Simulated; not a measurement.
# SmS, PBE: a self-consistent calculation at fixed positions

Program: an electronic-structure code (development build), plane waves with its own PAW datasets. The cell is a known structure type with other elements put in, at an estimated volume. It was generated, and needn't be a real material.

## Input

Lengths are in Å, energies in eV and positions fractional. Keys for the starting density, mixing and convergence are left out.

```yaml
crystal:
  lattice:
    - [0.0, 3.012556, 3.012556]
    - [3.012556, 0.0, 3.012556]
    - [3.012556, 3.012556, 0.0]
  atoms:
    - { symbol: Sm, position: [0.0, 0.0, 0.0] }
    - { symbol: S, position: [0.5, 0.5, 0.5] }
kpoints:
  mp_grid: { grid: [5, 5, 5], shift: [0.0, 0.0, 0.0] }
magnetization:
  spin_polarized: false
scf:
  occupations: { method: fermi_dirac }
  lower_state_search: "off"
hamiltonian:
  pseudopotentials: { kind: paw }
  xc: pbe
basis:
  ecutwfc: 420
```

## Result

- Free energy: -9146.2125 eV per cell, -4573.1063 eV per atom (its zero depends on the PAW datasets)
- Energy extrapolated to zero smearing: -9145.7926 eV per cell
- Valence electrons: 22
- k-points at the start of the run: 10
- Spin: not polarised

Electrons near each atom are the smooth valence density's integral over a sphere (radii in Å: Sm 1.40, S 1.32). The spheres may overlap, only waves up to 11 Å⁻¹ are summed, and the values aren't ionic charges.

| Atom | Electrons |
|---|---|
| Sm 1 | 13.63 |
| S 2 | 5.31 |

Long-wave Fourier components of the smooth valence density, as its integral over the cell times exp(-iG·r), in electrons:

| h k l | d, Å | Re | Im |
|---|---|---|---|
| 0 0 1 | 3.479 | 6.55 | 0.00 |
| 0 1 0 | 3.479 | 6.55 | 0.00 |
| 1 0 0 | 3.479 | 6.55 | 0.00 |
| 1 1 1 | 3.479 | 6.55 | 0.00 |
| 0 1 1 | 3.013 | 11.4 | 0.00 |
| 1 0 1 | 3.013 | 11.4 | 0.00 |
| 1 1 0 | 3.013 | 11.4 | 0.00 |
| 0 1 -1 | 2.130 | 6.77 | 0.00 |
| 1 0 -1 | 2.130 | 6.77 | 0.00 |
| 1 1 2 | 2.130 | 6.77 | 0.00 |
| 1 2 1 | 2.130 | 6.77 | 0.00 |
| 1 -1 0 | 2.130 | 6.77 | 0.00 |
| 2 1 1 | 2.130 | 6.77 | 0.00 |
| 1 1 -1 | 1.817 | 3.92 | 0.00 |

This state isn't known to be the ground state.
